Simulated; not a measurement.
# Cl6Al2, a composed functional: a self-consistent calculation at fixed positions

Program: an electronic-structure code (development build), plane waves with its own PAW datasets. The cell is strained, with displaced atoms. It was generated, and needn't be a real material.

## Input

Lengths are in Å, energies in eV and positions fractional. Keys for the starting density, mixing and convergence are left out.

```yaml
crystal:
  lattice:
    - [5.247392, 3.075195, 0.006393]
    - [-1.77711, 3.123658, -0.111995]
    - [0.144962, -0.233003, 8.820097]
  atoms:
    - { symbol: Cl, position: [0.995789, 0.952518, 0.992391] }
    - { symbol: Cl, position: [0.488904, 0.483059, 0.9831] }
    - { symbol: Cl, position: [0.178614, 0.479042, 0.327954] }
    - { symbol: Cl, position: [0.681116, 0.011897, 0.32653] }
    - { symbol: Cl, position: [0.350844, 0.98964, 0.667419] }
    - { symbol: Cl, position: [0.853391, 0.517462, 0.69064] }
    - { symbol: Al, position: [0.990996, 0.001646, 0.466808] }
    - { symbol: Al, position: [0.526641, 0.506526, 0.492003] }
kpoints:
  mp_grid: { grid: [3, 5, 2], shift: [0.5, 0.0, 0.5] }
magnetization:
  spin_polarized: false
scf:
  occupations: { method: cold, width: 0.2205 }
  lower_state_search: "off"
hamiltonian:
  pseudopotentials: { kind: paw }
  xc: { exchange: r2scan, correlation: pbe }
basis:
  ecutwfc: 500
```

## Result

- Free energy: -7586.5946 eV per cell, -948.3243 eV per atom (its zero depends on the PAW datasets)
- Energy extrapolated to zero smearing: -7586.5962 eV per cell
- Valence electrons: 48
- k-points at the start of the run: 15
- Spin: not polarised

Electrons near each atom are the smooth valence density's integral over a sphere (radii in Å: Cl 1.28, Al 1.40). The spheres may overlap, only waves up to 11 Å⁻¹ are summed, and the values aren't ionic charges.

| Atom | Electrons |
|---|---|
| Cl 1 | 6.03 |
| Cl 2 | 6.02 |
| Cl 3 | 6.22 |
| Cl 4 | 6.27 |
| Cl 5 | 6.14 |
| Cl 6 | 6.07 |
| Al 7 | 1.85 |
| Al 8 | 1.78 |

Long-wave Fourier components of the smooth valence density, as the integral over the cell of the density times exp(-iG·r), in electrons:

| h k l | d, Å | Re | Im |
|---|---|---|---|
| 0 0 1 | 8.807 | -2.74 | 0.77 |
| 1 0 0 | 6.082 | 0.20 | 0.11 |
| 1 0 1 | 5.011 | 0.25 | -0.31 |
| 1 0 -1 | 4.998 | 0.51 | 0.42 |
| 0 0 2 | 4.404 | 0.92 | 2.47 |
| 0 1 0 | 3.588 | -0.14 | 0.70 |
| 1 0 2 | 3.571 | -1.19 | -0.65 |
| 1 0 -2 | 3.562 | 0.00 | -1.03 |
| 0 1 -1 | 3.398 | 0.75 | 1.40 |
| 0 1 1 | 3.253 | -1.91 | 0.27 |
| 1 1 0 | 3.108 | 0.29 | 2.48 |
| 1 -1 0 | 3.073 | 0.86 | -0.35 |
| 2 0 0 | 3.041 | 1.36 | 1.87 |
| 1 1 -1 | 2.981 | -0.81 | 1.90 |

This state isn't known to be the ground state.
